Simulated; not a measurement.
# Sn6U2, PBE: a self-consistent calculation at fixed positions

Program: an electronic-structure code (development build), plane waves with its own PAW datasets. The cell matches entry 1539775 of the Crystallography Open Database, at 1.022 times its volume per atom.

## Input

Lengths are in Å, energies in eV and positions fractional. Keys for the starting density, mixing and convergence are left out.

```yaml
crystal:
  lattice:
    - [4.66043574, 4.66043574, 0.0]
    - [4.66043574, -4.66043574, 0.0]
    - [0.0, 0.0, 4.66043574]
  atoms:
    - { symbol: Sn, position: [0.25, 0.75, 0.5] }
    - { symbol: Sn, position: [0.75, 0.25, 0.5] }
    - { symbol: Sn, position: [0.25, 0.25, 0.5] }
    - { symbol: Sn, position: [0.75, 0.75, 0.5] }
    - { symbol: Sn, position: [0.0, 0.5, 0.0] }
    - { symbol: Sn, position: [0.5, 0.0, 0.0] }
    - { symbol: U, position: [0.0, 0.0, 0.0] }
    - { symbol: U, position: [0.5, 0.5, 0.0] }
kpoints:
  mp_grid: { grid: [3, 3, 4], shift: [0.5, 0.5, 0.5] }
magnetization:
  spin_polarized: true
scf:
  occupations: { method: gaussian, width: 0.0278 }
hamiltonian:
  pseudopotentials: { kind: paw }
  xc: pbe
basis:
  ecutwfc: 420
```

## Result

- Free energy: -64327.5276 eV per cell, -8040.9410 eV per atom (its zero depends on the PAW datasets)
- Energy extrapolated to zero smearing: -64327.5250 eV per cell
- Valence electrons: 112
- k-points at the start of the run: 18 (the crystal's symmetry wasn't imposed)
- Spin: collinear
- Total spin moment of the cell: about 0.0 μB

Electrons near each atom are the smooth valence density's integral over a sphere (radii in Å: Sn 1.40, U 1.40). The spheres may overlap, only waves up to 11 Å⁻¹ are summed, and the values aren't ionic charges. The spin moments are the program's own, from other spheres that don't overlap.

| Atom | Electrons | Spin moment, μB |
|---|---|---|
| Sn 1 | 12.27 | 0.00 |
| Sn 2 | 12.27 | 0.00 |
| Sn 3 | 12.27 | 0.00 |
| Sn 4 | 12.27 | 0.00 |
| Sn 5 | 12.27 | 0.00 |
| Sn 6 | 12.27 | 0.00 |
| U 7 | 10.89 | 2.10 |
| U 8 | 10.89 | -2.09 |

Long-wave Fourier components of the smooth valence density, as the integral over the cell of the density times exp(-iG·r), in electrons:

| h k l | d, Å | Re | Im |
|---|---|---|---|
| 0 0 1 | 4.660 | -3.28 | 0.00 |
| 1 1 0 | 4.660 | -3.27 | 0.00 |
| 1 -1 0 | 4.660 | -3.27 | 0.00 |
| 0 2 0 | 3.295 | -5.14 | 0.00 |
| 1 1 1 | 3.295 | -5.14 | 0.00 |
| 1 1 -1 | 3.295 | -5.14 | 0.00 |
| 1 -1 1 | 3.295 | -5.14 | 0.00 |
| 1 -1 -1 | 3.295 | -5.14 | 0.00 |
| 2 0 0 | 3.295 | -5.14 | 0.00 |
| 0 2 1 | 2.691 | 53.0 | 0.00 |
| 0 2 -1 | 2.691 | 53.0 | 0.00 |
| 2 0 1 | 2.691 | 53.0 | 0.00 |
| 2 0 -1 | 2.691 | 53.0 | 0.00 |
| 0 0 2 | 2.330 | 44.3 | 0.00 |

This state isn't known to be the ground state. An open f shell has many self-consistent states, and a run often ends in a higher one.
